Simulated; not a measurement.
# C2OH2, r2SCAN0: a self-consistent calculation at fixed positions

Program: an electronic-structure code (development build), plane waves with its own PAW datasets. The system is an isolated atom, molecule or cluster in a periodic box.

## Input

Lengths are in Å, energies in eV and positions fractional. Keys for the starting density, mixing and convergence are left out.

```yaml
crystal:
  lattice:
    - [12.156047, 0.0, 0.0]
    - [0.0, 10.958703, 0.0]
    - [0.0, 0.0, 9.80813]
  atoms:
    - { symbol: C, position: [0.452904033, 0.413733198, 0.464657499], spin: 1.0 }
    - { symbol: C, position: [0.515947802, 0.506658631, 0.526288573] }
    - { symbol: O, position: [0.628157886, 0.502120362, 0.53405753], spin: 1.0 }
    - { symbol: H, position: [0.371842114, 0.427441257, 0.446228943] }
    - { symbol: H, position: [0.469144772, 0.586266802, 0.553771057] }
kpoints:
  mp_grid: { grid: [1, 1, 1], shift: [0, 0, 0] }
magnetization:
  spin_polarized: true
scf:
  occupations: { method: fermi_dirac }
hamiltonian:
  pseudopotentials: { kind: paw }
  xc: r2scan0
basis:
  ecutwfc: 500
```

## Result

- Free energy: -1097.4575 eV per cell, -219.4915 eV per atom (its zero depends on the PAW datasets)
- Valence electrons: 16
- k-points at the start of the run: 1
- Spin: collinear
- Total spin moment of the cell: about 2.0 μB

Electrons near each atom are the smooth valence density's integral over a sphere (radii in Å: C 1.06, O 0.95, H 0.66). The spheres may overlap, only waves up to 11 Å⁻¹ are summed, and the values aren't ionic charges. The spin moments are the program's own, from other spheres that don't overlap.

| Atom | Electrons | Spin moment, μB |
|---|---|---|
| C 1 | 4.05 | 0.27 |
| C 2 | 4.70 | -0.06 |
| O 3 | 5.65 | 0.39 |
| H 4 | 0.96 | 0.01 |
| H 5 | 0.89 | 0.02 |

Long-wave Fourier components of the smooth valence density, as its integral over the cell times exp(-iG·r), in electrons:

| h k l | d, Å | Re | Im |
|---|---|---|---|
| 1 0 0 | 12.156 | -13.2 | 2.89 |
| 0 1 0 | 10.959 | -14.6 | -1.68 |
| 0 0 1 | 9.808 | -14.9 | 1.06 |
| 1 1 0 | 8.139 | 11.2 | -1.59 |
| 1 -1 0 | 8.139 | 12.8 | -4.50 |
| 1 0 1 | 7.633 | 10.9 | -3.52 |
| 1 0 -1 | 7.633 | 13.6 | -2.01 |
| 0 1 1 | 7.308 | 12.9 | 0.41 |
| 0 1 -1 | 7.308 | 14.4 | 2.69 |
| 1 1 1 | 6.264 | -8.51 | 2.59 |
| 1 1 -1 | 6.264 | -12.3 | 0.55 |
| 1 -1 1 | 6.264 | -11.3 | 4.88 |
| 1 -1 -1 | 6.264 | -12.5 | 3.63 |
| 2 0 0 | 6.078 | 6.66 | -3.29 |

This state isn't known to be the ground state.
